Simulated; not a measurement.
# O6Sr2ScRe, PBE: a self-consistent calculation at fixed positions

Program: an electronic-structure code (development build), plane waves with its own PAW datasets. The cell is a known structure type with other elements put in, then strained and with its atoms displaced. It was generated, and needn't be a real material.

## Input

Lengths are in Å, energies in eV and positions fractional. Keys for the starting density, mixing and convergence are left out.

```yaml
crystal:
  lattice:
    - [-0.001132, 4.047635, 4.100483]
    - [4.064439, 0.009763, 4.089589]
    - [4.05628, 4.028581, 0.017922]
  atoms:
    - { symbol: O, position: [0.742291, 0.25304, 0.211653] }
    - { symbol: O, position: [0.270441, 0.742918, 0.206473] }
    - { symbol: O, position: [0.202783, 0.776885, 0.767821] }
    - { symbol: O, position: [0.71751, 0.247468, 0.789036] }
    - { symbol: O, position: [0.273261, 0.244494, 0.725533] }
    - { symbol: O, position: [0.747605, 0.772281, 0.234069] }
    - { symbol: Sr, position: [0.24505, 0.198154, 0.296907] }
    - { symbol: Sr, position: [0.753143, 0.776494, 0.744679] }
    - { symbol: Sc, position: [0.495208, 0.486951, 0.55199] }
    - { symbol: Re, position: [0.021973, 0.979906, 0.001578] }
kpoints:
  mp_grid: { grid: [4, 4, 4], shift: [0.0, 0.0, 0.0] }
magnetization:
  spin_polarized: false
scf:
  occupations: { method: fermi_dirac }
  lower_state_search: "off"
hamiltonian:
  pseudopotentials: { kind: paw }
  xc: pbe
basis:
  ecutwfc: 420
```

## Result

- Free energy: -23506.8464 eV per cell, -2350.6846 eV per atom (its zero depends on the PAW datasets)
- Energy extrapolated to zero smearing: -23506.7526 eV per cell
- Valence electrons: 82
- k-points at the start of the run: 36
- Spin: not polarised

Electrons near each atom are the smooth valence density's integral over a sphere (radii in Å: O 0.95, Sr 1.40, Sc 1.40, Re 1.40). The spheres may overlap, only waves up to 11 Å⁻¹ are summed, and the values aren't ionic charges.

| Atom | Electrons |
|---|---|
| O 1 | 5.66 |
| O 2 | 5.75 |
| O 3 | 5.87 |
| O 4 | 5.75 |
| O 5 | 5.71 |
| O 6 | 5.69 |
| Sr 7 | 8.02 |
| Sr 8 | 8.01 |
| Sc 9 | 10.43 |
| Re 10 | 14.67 |

Long-wave Fourier components of the smooth valence density, as the integral over the cell of the density times exp(-iG·r), in electrons:

| h k l | d, Å | Re | Im |
|---|---|---|---|
| 1 0 0 | 4.700 | 1.69 | -1.45 |
| 1 1 1 | 4.698 | 4.44 | 1.87 |
| 0 1 0 | 4.683 | 7.70 | 0.73 |
| 0 0 1 | 4.671 | 5.44 | 2.95 |
| 1 1 0 | 4.086 | 16.4 | 2.48 |
| 0 1 1 | 4.061 | 15.8 | 1.46 |
| 1 0 1 | 4.033 | 15.6 | 0.30 |
| 1 2 1 | 2.883 | 13.3 | 1.22 |
| 2 1 1 | 2.881 | 13.2 | -0.57 |
| 1 0 -1 | 2.878 | 13.0 | 3.33 |
| 1 -1 0 | 2.865 | 13.8 | -5.47 |
| 0 1 -1 | 2.860 | 12.4 | 5.24 |
| 1 1 2 | 2.858 | 13.7 | -6.32 |
| 2 2 1 | 2.465 | 3.73 | 0.61 |

This state isn't known to be the ground state.
